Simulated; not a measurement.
# O4PrClHg2, PBE: a self-consistent calculation at fixed positions

Program: an electronic-structure code (development build), plane waves with its own PAW datasets. The cell is a known structure type with other elements put in, then strained and with its atoms displaced. It was generated, and needn't be a real material.

## Input

Lengths are in Å, energies in eV and positions fractional. Keys for the starting density, mixing and convergence are left out.

```yaml
crystal:
  lattice:
    - [3.856655, 0.010255, -0.009078]
    - [0.010255, 3.841487, -0.022902]
    - [-0.020855, -0.052615, 8.724062]
  atoms:
    - { symbol: O, position: [0.504521, 0.991405, 0.837669] }
    - { symbol: O, position: [0.996568, 0.507878, 0.830703] }
    - { symbol: O, position: [0.460235, 0.997688, 0.156215] }
    - { symbol: O, position: [0.999221, 0.486028, 0.169356] }
    - { symbol: Pr, position: [0.981908, 0.003047, 0.005831] }
    - { symbol: Cl, position: [0.992143, 0.992493, 0.497141] }
    - { symbol: Hg, position: [0.522484, 0.508741, 0.724237] }
    - { symbol: Hg, position: [0.525558, 0.469533, 0.280538] }
kpoints:
  mp_grid: { grid: [5, 5, 2], shift: [0.5, 0.0, 0.5] }
magnetization:
  spin_polarized: false
scf:
  occupations: { method: fermi_dirac }
  lower_state_search: "off"
hamiltonian:
  pseudopotentials: { kind: paw }
  xc: pbe
basis:
  ecutwfc: 420
```

## Result

- Free energy: -37908.8518 eV per cell, -4738.6065 eV per atom (its zero depends on the PAW datasets)
- Energy extrapolated to zero smearing: -37908.7151 eV per cell
- Valence electrons: 84
- k-points at the start of the run: 25
- Spin: not polarised

Electrons near each atom are the smooth valence density's integral over a sphere (radii in Å: O 0.95, Pr 1.40, Cl 1.28, Hg 1.40). The spheres may overlap, only waves up to 11 Å⁻¹ are summed, and the values aren't ionic charges.

| Atom | Electrons |
|---|---|
| O 1 | 5.62 |
| O 2 | 5.62 |
| O 3 | 5.64 |
| O 4 | 5.64 |
| Pr 5 | 10.46 |
| Cl 6 | 6.10 |
| Hg 7 | 18.66 |
| Hg 8 | 18.61 |

Long-wave Fourier components of the smooth valence density, as its integral over the cell times exp(-iG·r), in electrons:

| h k l | d, Å | Re | Im |
|---|---|---|---|
| 0 0 1 | 8.723 | 10.3 | -0.32 |
| 0 0 2 | 4.362 | -26.0 | 0.28 |
| 1 0 0 | 3.857 | -16.8 | 4.52 |
| 0 1 0 | 3.841 | -16.9 | -1.75 |
| 1 0 -1 | 3.533 | 7.82 | -0.10 |
| 0 1 -1 | 3.531 | 12.1 | 0.66 |
| 1 0 1 | 3.521 | 5.97 | -1.38 |
| 0 1 1 | 3.500 | 3.80 | -0.38 |
| 0 0 3 | 2.908 | -3.23 | -1.82 |
| 0 1 -2 | 2.900 | 31.7 | 2.55 |
| 1 0 -2 | 2.896 | 31.3 | -1.43 |
| 1 0 2 | 2.882 | 28.5 | -3.22 |
| 0 1 2 | 2.866 | 32.1 | 0.49 |
| 1 1 0 | 2.729 | 13.8 | -2.63 |

This state isn't known to be the ground state.
